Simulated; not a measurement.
# Cs2H6Te6, r2SCAN: a self-consistent calculation at fixed positions

Program: an electronic-structure code (development build), plane waves with its own PAW datasets. The cell is a known structure type with other elements put in, at an estimated volume. It was generated, and needn't be a real material.

## Input

Lengths are in Å, energies in eV and positions fractional. Keys for the starting density, mixing and convergence are left out.

```yaml
crystal:
  lattice:
    - [0.0, 5.902129, 5.902129]
    - [5.902129, 0.0, 5.902129]
    - [5.902129, 5.902129, 0.0]
  atoms:
    - { symbol: Cs, position: [0.25, 0.25, 0.25] }
    - { symbol: Cs, position: [0.75, 0.75, 0.75] }
    - { symbol: H, position: [0.7565, 0.2435, 0.2435] }
    - { symbol: H, position: [0.2435, 0.7565, 0.2435] }
    - { symbol: H, position: [0.2435, 0.7565, 0.7565] }
    - { symbol: H, position: [0.7565, 0.2435, 0.7565] }
    - { symbol: H, position: [0.2435, 0.2435, 0.7565] }
    - { symbol: H, position: [0.7565, 0.7565, 0.2435] }
    - { symbol: Te, position: [0.8726, 0.1274, 0.1274] }
    - { symbol: Te, position: [0.1274, 0.8726, 0.1274] }
    - { symbol: Te, position: [0.1274, 0.8726, 0.8726] }
    - { symbol: Te, position: [0.8726, 0.1274, 0.8726] }
    - { symbol: Te, position: [0.1274, 0.1274, 0.8726] }
    - { symbol: Te, position: [0.8726, 0.8726, 0.1274] }
kpoints:
  mp_grid: { grid: [3, 3, 3], shift: [0.0, 0.0, 0.0] }
magnetization:
  spin_polarized: false
scf:
  occupations: { method: fermi_dirac, width: 0.0145 }
  lower_state_search: "off"
hamiltonian:
  pseudopotentials: { kind: paw }
  xc: r2scan
basis:
  ecutwfc: 500
```

## Result

- Free energy: -53343.4504 eV per cell, -3810.2465 eV per atom (its zero depends on the PAW datasets)
- Energy extrapolated to zero smearing: -53343.4504 eV per cell
- Valence electrons: 120
- k-points at the start of the run: 4
- Spin: not polarised

Electrons near each atom are the smooth valence density's integral over a sphere (radii in Å: Cs 1.40, H 0.66, Te 1.40). The spheres may overlap, only waves up to 11 Å⁻¹ are summed, and the values aren't ionic charges.

| Atom | Electrons |
|---|---|
| Cs 1 | 6.66 |
| Cs 2 | 6.66 |
| H 3 | 0.93 |
| H 4 | 0.93 |
| H 5 | 0.93 |
| H 6 | 0.93 |
| H 7 | 0.93 |
| H 8 | 0.93 |
| Te 9 | 16.76 |
| Te 10 | 16.76 |
| Te 11 | 16.76 |
| Te 12 | 16.76 |
| Te 13 | 16.76 |
| Te 14 | 16.76 |

Long-wave Fourier components of the smooth valence density, as its integral over the cell times exp(-iG·r), in electrons:

| h k l | d, Å | Re | Im |
|---|---|---|---|
| 0 1 0 | 6.815 | 59.4 | 0.00 |
| 1 0 0 | 6.815 | 59.4 | 0.00 |
| 0 0 1 | 6.815 | 59.4 | 0.00 |
| 1 1 1 | 6.815 | 59.4 | 0.00 |
| 0 1 1 | 5.902 | 42.8 | 0.00 |
| 1 0 1 | 5.902 | 42.8 | 0.00 |
| 1 1 0 | 5.902 | 42.8 | 0.00 |
| 1 -1 0 | 4.173 | 30.4 | 0.00 |
| 0 1 -1 | 4.173 | 30.4 | 0.00 |
| 1 0 -1 | 4.173 | 30.4 | 0.00 |
| 1 2 1 | 4.173 | 30.4 | 0.00 |
| 2 1 1 | 4.173 | 30.4 | 0.00 |
| 1 1 2 | 4.173 | 30.4 | 0.00 |
| 0 2 1 | 3.559 | 14.0 | 0.00 |

This state isn't known to be the ground state.
